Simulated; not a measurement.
# O8Sr4Pr2, a composed functional: a self-consistent calculation at fixed positions

Program: an electronic-structure code (development build), plane waves with its own PAW datasets. The cell is strained, with displaced atoms. It was generated, and needn't be a real material.

## Input

Lengths are in Å, energies in eV and positions fractional. Keys for the starting density, mixing and convergence are left out.

```yaml
crystal:
  lattice:
    - [5.952663, 0.001635, -0.03248]
    - [0.002745, 10.020524, 0.028946]
    - [-0.019039, 0.010107, 3.581696]
  atoms:
    - { symbol: O, position: [0.3617, 0.306196, 0.003896] }
    - { symbol: O, position: [0.645747, 0.687416, 0.012662] }
    - { symbol: O, position: [0.855674, 0.192526, 0.980598] }
    - { symbol: O, position: [0.138934, 0.806294, 0.995942] }
    - { symbol: Sr, position: [0.069947, 0.317911, 0.495515] }
    - { symbol: Sr, position: [0.924812, 0.671404, 0.480582] }
    - { symbol: Sr, position: [0.573307, 0.170273, 0.491976] }
    - { symbol: Sr, position: [0.432301, 0.820407, 0.49987] }
    - { symbol: Pr, position: [0.984542, 0.999444, 0.996827] }
    - { symbol: Pr, position: [0.496626, 0.504099, 0.006053] }
    - { symbol: O, position: [0.216877, 0.042026, 0.519379] }
    - { symbol: O, position: [0.765857, 0.950578, 0.503893] }
    - { symbol: O, position: [0.734614, 0.447518, 0.492426] }
    - { symbol: O, position: [0.268991, 0.541608, 0.502597] }
kpoints:
  mp_grid: { grid: [3, 2, 5], shift: [0.5, 0.5, 0.0] }
magnetization:
  spin_polarized: false
scf:
  occupations: { method: fermi_dirac }
  lower_state_search: "off"
hamiltonian:
  pseudopotentials: { kind: paw }
  xc: { exchange: { rpw86: 0.42, b88: 0.58 }, correlation: vwn5 }
basis:
  ecutwfc: 420
```

## Result

- Free energy: -33178.4904 eV per cell, -2369.8922 eV per atom (its zero depends on the PAW datasets)
- Energy extrapolated to zero smearing: -33178.2575 eV per cell
- Valence electrons: 114
- k-points at the start of the run: 15
- Spin: not polarised

Electrons near each atom are the smooth valence density's integral over a sphere (radii in Å: O 0.95, Sr 1.40, Pr 1.40). The spheres may overlap, only waves up to 11 Å⁻¹ are summed, and the values aren't ionic charges.

| Atom | Electrons |
|---|---|
| O 1 | 5.73 |
| O 2 | 5.80 |
| O 3 | 5.78 |
| O 4 | 5.73 |
| Sr 5 | 8.21 |
| Sr 6 | 8.22 |
| Sr 7 | 8.20 |
| Sr 8 | 8.20 |
| Pr 9 | 10.84 |
| Pr 10 | 10.83 |
| O 11 | 5.71 |
| O 12 | 5.75 |
| O 13 | 5.71 |
| O 14 | 5.73 |

Long-wave Fourier components of the smooth valence density, as its integral over the cell times exp(-iG·r), in electrons:

| h k l | d, Å | Re | Im |
|---|---|---|---|
| 0 1 0 | 10.020 | 0.03 | 0.10 |
| 1 0 0 | 5.952 | 0.44 | 1.61 |
| 1 1 0 | 5.119 | 14.7 | 0.54 |
| 1 -1 0 | 5.116 | 14.8 | 1.49 |
| 0 2 0 | 5.010 | 3.14 | -0.77 |
| 1 2 0 | 3.834 | 7.90 | 0.64 |
| 1 -2 0 | 3.832 | -7.73 | 0.15 |
| 0 0 1 | 3.582 | -8.80 | -0.46 |
| 0 1 1 | 3.379 | 0.66 | 2.20 |
| 0 1 -1 | 3.366 | -1.18 | -1.63 |
| 0 3 0 | 3.340 | 0.34 | 0.94 |
| 1 0 -1 | 3.083 | -1.25 | -0.54 |
| 1 0 1 | 3.054 | 0.55 | 1.02 |
| 2 0 0 | 2.976 | 0.90 | 0.58 |

This state isn't known to be the ground state.
